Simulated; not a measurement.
# Li8P8, PBE: a self-consistent calculation at fixed positions

Program: an electronic-structure code (development build), plane waves with its own PAW datasets. The cell is a known structure type with other elements put in, then strained and with its atoms displaced. It was generated, and needn't be a real material.

## Input

Lengths are in Å, energies in eV and positions fractional. Keys for the starting density, mixing and convergence are left out.

```yaml
crystal:
  lattice:
    - [5.21102, 0.02995, -0.067597]
    - [0.031177, 5.575901, -0.135989]
    - [-0.122313, -0.236382, 9.645744]
  atoms:
    - { symbol: Li, position: [0.679383, 0.143343, 0.21736] }
    - { symbol: Li, position: [0.865578, 0.835145, 0.732095] }
    - { symbol: Li, position: [0.156043, 0.354521, 0.774214] }
    - { symbol: Li, position: [0.356833, 0.623433, 0.298637] }
    - { symbol: Li, position: [0.085049, 0.106899, 0.424638] }
    - { symbol: Li, position: [0.386428, 0.899468, 0.892503] }
    - { symbol: Li, position: [0.596292, 0.420967, 0.598204] }
    - { symbol: Li, position: [0.927001, 0.628181, 0.111223] }
    - { symbol: P, position: [0.136624, 0.21562, 0.112609] }
    - { symbol: P, position: [0.334466, 0.850427, 0.616314] }
    - { symbol: P, position: [0.671101, 0.32581, 0.881646] }
    - { symbol: P, position: [0.833416, 0.709049, 0.398675] }
    - { symbol: P, position: [0.423199, 0.448129, 0.028682] }
    - { symbol: P, position: [0.105199, 0.550648, 0.530881] }
    - { symbol: P, position: [0.908318, 0.071152, 0.956894] }
    - { symbol: P, position: [0.594524, 0.960595, 0.46902] }
kpoints:
  mp_grid: { grid: [4, 3, 2], shift: [0.0, 0.0, 0.0] }
magnetization:
  spin_polarized: false
scf:
  occupations: { method: fermi_dirac }
  lower_state_search: "off"
hamiltonian:
  pseudopotentials: { kind: paw }
  xc: pbe
basis:
  ecutwfc: 420
```

## Result

- Free energy: -7688.7651 eV per cell, -480.5478 eV per atom (its zero depends on the PAW datasets)
- Energy extrapolated to zero smearing: -7688.7623 eV per cell
- Valence electrons: 64
- k-points at the start of the run: 14
- Spin: not polarised

Electrons near each atom are the smooth valence density's integral over a sphere (radii in Å: Li 1.40, P 1.39). The spheres may overlap, only waves up to 11 Å⁻¹ are summed, and the values aren't ionic charges.

| Atom | Electrons |
|---|---|
| Li 1 | 2.50 |
| Li 2 | 2.60 |
| Li 3 | 2.55 |
| Li 4 | 2.57 |
| Li 5 | 2.63 |
| Li 6 | 2.54 |
| Li 7 | 2.56 |
| Li 8 | 2.55 |
| P 9 | 4.92 |
| P 10 | 4.84 |
| P 11 | 5.09 |
| P 12 | 5.11 |
| P 13 | 4.92 |
| P 14 | 4.90 |
| P 15 | 5.15 |
| P 16 | 5.10 |

Long-wave Fourier components of the smooth valence density, as its integral over the cell times exp(-iG·r), in electrons:

| h k l | d, Å | Re | Im |
|---|---|---|---|
| 0 0 1 | 9.635 | -0.88 | 1.28 |
| 0 1 0 | 5.571 | -0.19 | -0.59 |
| 1 0 0 | 5.210 | 1.12 | 0.29 |
| 0 1 -1 | 4.928 | -0.99 | -11.4 |
| 0 0 2 | 4.817 | 9.11 | 0.74 |
| 0 1 1 | 4.724 | -0.98 | -9.71 |
| 1 0 -1 | 4.632 | -0.23 | 2.08 |
| 1 0 1 | 4.535 | 1.36 | -1.05 |
| 1 1 0 | 3.825 | 0.74 | 2.14 |
| 1 -1 0 | 3.785 | 0.62 | 2.76 |
| 0 1 -2 | 3.735 | 0.82 | -4.62 |
| 1 1 -1 | 3.620 | 3.57 | -1.99 |
| 1 0 -2 | 3.582 | 3.82 | 0.29 |
| 0 1 2 | 3.559 | -0.07 | 3.65 |

This state isn't known to be the ground state.
